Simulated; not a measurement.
# Ru2Cs4, revPBE: a self-consistent calculation at fixed positions

Program: an electronic-structure code (development build), plane waves with its own PAW datasets. The cell is a known structure type with other elements put in, at an estimated volume. It was generated, and needn't be a real material.

## Input

Lengths are in Å, energies in eV and positions fractional. Keys for the starting density, mixing and convergence are left out.

```yaml
crystal:
  lattice:
    - [6.91684542, 0.0, 0.0]
    - [0.0, 6.8369853, 0.0]
    - [0.0, 0.0, 4.769101]
  atoms:
    - { symbol: Ru, position: [0.0, 0.0, 0.0] }
    - { symbol: Ru, position: [0.5, 0.5, 0.5] }
    - { symbol: Cs, position: [0.3101, 0.3005, 0.0] }
    - { symbol: Cs, position: [0.6899, 0.6995, 0.0] }
    - { symbol: Cs, position: [0.8101, 0.1995, 0.5] }
    - { symbol: Cs, position: [0.1899, 0.8005, 0.5] }
kpoints:
  mp_grid: { grid: [3, 3, 4], shift: [0.0, 0.0, 0.5] }
magnetization:
  spin_polarized: false
scf:
  occupations: { method: gaussian, width: 0.1761 }
  lower_state_search: "off"
hamiltonian:
  pseudopotentials: { kind: paw }
  xc: revpbe
basis:
  ecutwfc: 420
```

## Result

- Free energy: -34469.2015 eV per cell, -5744.8669 eV per atom (its zero depends on the PAW datasets)
- Energy extrapolated to zero smearing: -34469.1568 eV per cell
- Valence electrons: 68
- k-points at the start of the run: 8
- Spin: not polarised

Electrons near each atom are the smooth valence density's integral over a sphere (radii in Å: Ru 1.40, Cs 1.40). The spheres may overlap, only waves up to 11 Å⁻¹ are summed, and the values aren't ionic charges.

| Atom | Electrons |
|---|---|
| Ru 1 | 15.08 |
| Ru 2 | 15.08 |
| Cs 3 | 6.75 |
| Cs 4 | 6.75 |
| Cs 5 | 6.75 |
| Cs 6 | 6.75 |

Long-wave Fourier components of the smooth valence density, as its integral over the cell times exp(-iG·r), in electrons:

| h k l | d, Å | Re | Im |
|---|---|---|---|
| 1 1 0 | 4.862 | 29.4 | 0.00 |
| 1 -1 0 | 4.862 | 29.4 | 0.00 |
| 1 0 1 | 3.926 | 17.2 | 0.00 |
| 1 0 -1 | 3.926 | 17.2 | 0.00 |
| 0 1 1 | 3.912 | 18.2 | 0.00 |
| 0 1 -1 | 3.912 | 18.2 | 0.00 |
| 2 0 0 | 3.458 | 10.7 | 0.00 |
| 0 2 0 | 3.418 | 9.54 | 0.00 |
| 1 1 1 | 3.405 | -13.1 | 0.00 |
| 1 1 -1 | 3.405 | -13.1 | 0.00 |
| 1 -1 1 | 3.405 | 13.1 | 0.00 |
| 1 -1 -1 | 3.405 | 13.1 | 0.00 |
| 2 1 0 | 3.086 | 8.13 | 0.00 |
| 2 -1 0 | 3.086 | -8.13 | 0.00 |

This state isn't known to be the ground state.
